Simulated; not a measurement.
# Nd2Ge6Cr2, a composed functional: a self-consistent calculation at fixed positions

Program: an electronic-structure code (development build), plane waves with its own PAW datasets. The cell is strained, with displaced atoms. It was generated, and needn't be a real material.

## Input

Lengths are in Å, energies in eV and positions fractional. Keys for the starting density, mixing and convergence are left out.

```yaml
crystal:
  lattice:
    - [6.25393, -0.032962, 0.029739]
    - [-3.155511, 5.421832, 0.005719]
    - [0.027627, 0.022085, 5.72591]
  atoms:
    - { symbol: Nd, position: [0.357536, 0.688186, 0.751978] }
    - { symbol: Nd, position: [0.67839, 0.346818, 0.256566] }
    - { symbol: Ge, position: [0.188558, 0.405333, 0.238141] }
    - { symbol: Ge, position: [0.8045, 0.207446, 0.723576] }
    - { symbol: Ge, position: [0.632363, 0.822977, 0.253456] }
    - { symbol: Ge, position: [0.836347, 0.640682, 0.729897] }
    - { symbol: Ge, position: [0.181571, 0.801935, 0.256179] }
    - { symbol: Ge, position: [0.37984, 0.203156, 0.737675] }
    - { symbol: Cr, position: [0.997211, 0.998122, 0.978287] }
    - { symbol: Cr, position: [0.023165, 0.9978, 0.511887] }
kpoints:
  mp_grid: { grid: [4, 4, 3], shift: [0.0, 0.5, 0.5] }
magnetization:
  spin_polarized: false
scf:
  occupations: { method: methfessel_paxton, width: 0.0192 }
  lower_state_search: "off"
hamiltonian:
  pseudopotentials: { kind: paw }
  xc: { exchange: { rpbe: 0.54, pbe: 0.46 }, correlation: pbesol }
basis:
  ecutwfc: 420
```

## Result

- Free energy: -47287.9750 eV per cell, -4728.7975 eV per atom (its zero depends on the PAW datasets)
- Energy extrapolated to zero smearing: -47287.9751 eV per cell
- Valence electrons: 140
- k-points at the start of the run: 24
- Spin: not polarised

Electrons near each atom are the smooth valence density's integral over a sphere (radii in Å: Nd 1.40, Ge 1.40, Cr 1.40). The spheres may overlap, only waves up to 11 Å⁻¹ are summed, and the values aren't ionic charges.

| Atom | Electrons |
|---|---|
| Nd 1 | 11.60 |
| Nd 2 | 11.59 |
| Ge 3 | 12.99 |
| Ge 4 | 13.02 |
| Ge 5 | 12.98 |
| Ge 6 | 13.18 |
| Ge 7 | 13.08 |
| Ge 8 | 13.11 |
| Cr 9 | 13.49 |
| Cr 10 | 13.67 |

Long-wave Fourier components of the smooth valence density, as its integral over the cell times exp(-iG·r), in electrons:

| h k l | d, Å | Re | Im |
|---|---|---|---|
| 0 0 1 | 5.726 | -4.82 | 2.38 |
| 1 -1 0 | 5.438 | 11.5 | -2.38 |
| 0 1 0 | 5.405 | 12.5 | 3.11 |
| 1 0 0 | 5.388 | 15.9 | -0.06 |
| 1 -1 1 | 3.952 | 13.7 | 7.91 |
| 1 0 1 | 3.948 | -9.81 | -0.88 |
| 0 1 1 | 3.946 | 10.9 | 4.67 |
| 1 -1 -1 | 3.934 | -11.2 | 0.43 |
| 0 1 -1 | 3.915 | -12.3 | -3.03 |
| 1 0 -1 | 3.900 | 9.25 | -2.14 |
| 1 -2 0 | 3.136 | 19.7 | -3.07 |
| 2 -1 0 | 3.127 | 16.1 | -6.70 |
| 1 1 0 | 3.108 | 16.0 | 2.56 |
| 0 0 2 | 2.863 | -49.8 | -5.38 |

This state isn't known to be the ground state.
